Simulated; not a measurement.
# Cs4Te4Mn2, r2SCAN with spin-orbit coupling: a self-consistent calculation at fixed positions

Program: an electronic-structure code (development build), plane waves with its own PAW datasets. The cell is strained, with displaced atoms. It was generated, and needn't be a real material.

## Input

Lengths are in Å, energies in eV and positions fractional. Keys for the starting density, mixing and convergence are left out.

```yaml
crystal:
  lattice:
    - [-0.051832, -0.036967, 7.074364]
    - [7.855408, -0.01122, -0.057815]
    - [3.942913, 7.493129, -3.605438]
  atoms:
    - { symbol: Cs, position: [0.161455, 0.176256, 0.278059] }
    - { symbol: Cs, position: [0.827882, 0.814843, 0.704724] }
    - { symbol: Cs, position: [0.394597, 0.479823, 0.740167] }
    - { symbol: Cs, position: [0.640471, 0.513704, 0.30248] }
    - { symbol: Te, position: [0.920775, 0.256544, 0.804099] }
    - { symbol: Te, position: [0.091107, 0.733007, 0.173795] }
    - { symbol: Te, position: [0.638801, 0.085392, 0.202625] }
    - { symbol: Te, position: [0.372701, 0.927947, 0.774553] }
    - { symbol: Mn, position: [0.255098, 0.028338, 0.994022] }
    - { symbol: Mn, position: [0.72228, 0.003713, 0.995091] }
kpoints:
  mp_grid: { grid: [3, 3, 3], shift: [0.0, 0.0, 0.0] }
magnetization:
  noncollinear: true
  spin_orbit: true
scf:
  occupations: { method: fermi_dirac }
hamiltonian:
  pseudopotentials: { kind: paw_fr }
  xc: r2scan
basis:
  ecutwfc: 500
```

## Result

- Free energy: -58435.2799 eV per cell, -5843.5280 eV per atom (its zero depends on the PAW datasets)
- Energy extrapolated to zero smearing: -58435.0789 eV per cell
- Valence electrons: 130
- k-points at the start of the run: 14
- Spin: spinor wavefunctions, with every site's spin moment under 0.01 μB

Electrons near each atom are the smooth valence density's integral over a sphere (radii in Å: Cs 1.40, Te 1.40, Mn 1.40). The spheres may overlap, only waves up to 11 Å⁻¹ are summed, and the values aren't ionic charges.

| Atom | Electrons |
|---|---|
| Cs 1 | 6.70 |
| Cs 2 | 6.70 |
| Cs 3 | 6.69 |
| Cs 4 | 6.68 |
| Te 5 | 14.23 |
| Te 6 | 14.15 |
| Te 7 | 14.22 |
| Te 8 | 14.16 |
| Mn 9 | 14.26 |
| Mn 10 | 14.21 |

Long-wave Fourier components of the smooth valence density, as its integral over the cell times exp(-iG·r), in electrons:

| h k l | d, Å | Re | Im |
|---|---|---|---|
| 0 0 1 | 7.480 | 40.1 | 2.44 |
| 0 1 0 | 6.963 | 42.7 | -3.99 |
| 0 1 1 | 6.946 | 35.7 | -1.01 |
| 1 0 -1 | 6.421 | -2.15 | -0.21 |
| 1 0 0 | 6.369 | -0.26 | 0.82 |
| 1 -1 -1 | 5.295 | 0.48 | -0.88 |
| 1 1 0 | 5.218 | 1.57 | -0.52 |
| 1 -1 -2 | 4.334 | 21.5 | -7.86 |
| 1 -1 0 | 4.310 | -19.5 | -0.25 |
| 1 1 -1 | 4.299 | -28.4 | 5.42 |
| 1 1 1 | 4.260 | 26.3 | 2.59 |
| 0 1 -1 | 4.216 | 25.7 | -4.31 |
| 0 1 2 | 4.204 | 27.3 | -2.14 |
| 1 0 -2 | 4.096 | -0.33 | 1.69 |

A later search on this cell and these settings reached a state 695 meV per atom lower, so the state above isn't the ground state.
